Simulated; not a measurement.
# Os2Cr6, a composed functional: a self-consistent calculation at fixed positions

Program: an electronic-structure code (development build), plane waves with its own PAW datasets. The cell is strained, with displaced atoms. It was generated, and needn't be a real material.

## Input

Lengths are in Å, energies in eV and positions fractional. Keys for the starting density, mixing and convergence are left out.

```yaml
crystal:
  lattice:
    - [4.924159, -0.063102, -0.137244]
    - [-0.063102, 5.014108, 0.071726]
    - [-0.137244, 0.071726, 4.560019]
  atoms:
    - { symbol: Os, position: [0.011985, 0.012634, 0.01816] }
    - { symbol: Os, position: [0.500348, 0.488595, 0.48187] }
    - { symbol: Cr, position: [0.234573, 0.008674, 0.51652] }
    - { symbol: Cr, position: [0.467017, 0.691591, 0.029409] }
    - { symbol: Cr, position: [0.730517, 0.002551, 0.509341] }
    - { symbol: Cr, position: [0.473795, 0.221975, 0.00904] }
    - { symbol: Cr, position: [0.996774, 0.511141, 0.74789] }
    - { symbol: Cr, position: [0.990693, 0.480943, 0.254362] }
kpoints:
  mp_grid: { grid: [4, 4, 4], shift: [0.0, 0.5, 0.0] }
magnetization:
  spin_polarized: false
scf:
  occupations: { method: fermi_dirac, width: 0.1003 }
  lower_state_search: "off"
hamiltonian:
  pseudopotentials: { kind: paw }
  xc: { exchange: r2scan, correlation: pbe }
basis:
  ecutwfc: 500
```

## Result

- Free energy: -43079.9766 eV per cell, -5384.9971 eV per atom (its zero depends on the PAW datasets)
- Energy extrapolated to zero smearing: -43079.8135 eV per cell
- Valence electrons: 116
- k-points at the start of the run: 32
- Spin: not polarised

Electrons near each atom are the smooth valence density's integral over a sphere (radii in Å: Os 1.40, Cr 1.40). The spheres may overlap, only waves up to 11 Å⁻¹ are summed, and the values aren't ionic charges.

| Atom | Electrons |
|---|---|
| Os 1 | 14.94 |
| Os 2 | 15.04 |
| Cr 3 | 13.62 |
| Cr 4 | 13.71 |
| Cr 5 | 13.48 |
| Cr 6 | 13.64 |
| Cr 7 | 13.60 |
| Cr 8 | 13.69 |

Long-wave Fourier components of the smooth valence density, as its integral over the cell times exp(-iG·r), in electrons:

| h k l | d, Å | Re | Im |
|---|---|---|---|
| 0 1 0 | 5.011 | -2.10 | -4.00 |
| 1 0 0 | 4.917 | 0.04 | -4.43 |
| 0 0 1 | 4.553 | -0.60 | -3.72 |
| 1 -1 0 | 3.553 | 2.10 | -1.16 |
| 1 1 0 | 3.468 | 1.77 | -1.19 |
| 1 0 -1 | 3.441 | 0.15 | -7.07 |
| 0 1 1 | 3.420 | -2.21 | 2.18 |
| 0 1 -1 | 3.322 | -0.64 | -2.15 |
| 1 0 1 | 3.249 | 0.37 | -2.02 |
| 1 -1 -1 | 2.889 | -1.22 | 2.55 |
| 1 1 -1 | 2.787 | 5.26 | 2.00 |
| 1 1 1 | 2.732 | 0.05 | -3.49 |
| 1 -1 1 | 2.720 | 4.32 | -1.70 |
| 0 2 0 | 2.506 | 33.1 | -8.81 |

This state isn't known to be the ground state.
